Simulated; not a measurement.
# IrY, PBEsol +U with spin-orbit coupling: a self-consistent calculation at fixed positions

Program: an electronic-structure code (development build), plane waves with its own PAW datasets. The cell is a known structure type with other elements put in, then strained and with its atoms displaced. It was generated, and needn't be a real material.

## Input

Lengths are in Å, energies in eV and positions fractional. Keys for the starting density, mixing and convergence are left out.

```yaml
crystal:
  lattice:
    - [3.550101, -0.041457, 0.013083]
    - [-0.041457, 3.512719, -0.012057]
    - [0.013083, -0.012057, 3.463275]
  atoms:
    - { symbol: Ir, position: [0.062447, 0.099306, 0.975597], spin: 1, spin_axis: [0.99993, -0.01168, 0.00368] }
    - { symbol: "Y", position: [0.474384, 0.572542, 0.537614] }
kpoints:
  mp_grid: { grid: [5, 5, 5], shift: [0.5, 0.5, 0.0] }
magnetization:
  noncollinear: true
  spin_orbit: true
scf:
  occupations: { method: fermi_dirac }
hamiltonian:
  pseudopotentials: { kind: paw_fr }
  xc: pbesol
  hubbard:
    projectors: all-electron-ortho-atomic
    sites: [{ species: Ir, l: d, u_eff: 0.71 }]
basis:
  ecutwfc: 420
```

## Result

- Free energy: -15626.4853 eV per cell, -7813.2427 eV per atom (its zero depends on the PAW datasets)
- Energy extrapolated to zero smearing: -15626.4556 eV per cell
- Valence electrons: 28
- k-points at the start of the run: 125
- Spin: spinor wavefunctions
- Total spin moment of the cell: about (0.1, 0.0, 0.0) μB

Electrons near each atom are the smooth valence density's integral over a sphere (radii in Å: Ir 1.40, Y 1.40). The spheres may overlap, only waves up to 11 Å⁻¹ are summed, and the values aren't ionic charges. The spin moments are the program's own, under a smooth weight round each atom that overlaps its neighbours', so an atom can show some of a neighbour's spin and they needn't add up to the total.

| Atom | Electrons | Spin moment (x, y, z), μB |
|---|---|---|
| Ir 1 | 15.87 | 0.10, 0.00, 0.00 |
| Y 2 | 9.03 | 0.00, 0.00, 0.00 |

Eigenvalues of the Hubbard occupation matrices (spin and orbital together):

- Ir 1 5d: 0.67 0.70 0.73 0.75 0.85 0.85 0.89 0.89 0.89 0.89

Long-wave Fourier components of the smooth valence density, as its integral over the cell times exp(-iG·r), in electrons:

| h k l | d, Å | Re | Im |
|---|---|---|---|
| 1 0 0 | 3.549 | 4.47 | -5.50 |
| 0 1 0 | 3.512 | 3.73 | -4.00 |
| 0 0 1 | 3.463 | 5.24 | 3.21 |
| 1 -1 0 | 2.526 | 11.4 | 4.29 |
| 1 0 1 | 2.488 | 11.9 | -2.22 |
| 0 1 -1 | 2.474 | 9.60 | -6.47 |
| 1 0 -1 | 2.470 | 10.5 | -2.57 |
| 1 1 0 | 2.468 | 8.01 | -7.92 |
| 0 1 1 | 2.458 | 10.1 | -6.14 |
| 1 -1 1 | 2.051 | 2.66 | 1.09 |
| 1 -1 -1 | 2.031 | 3.81 | -1.77 |
| 1 1 1 | 2.010 | 1.20 | -2.84 |
| 1 1 -1 | 2.009 | -0.69 | -5.01 |
| 2 0 0 | 1.775 | 5.16 | -2.47 |

This state isn't known to be the ground state.
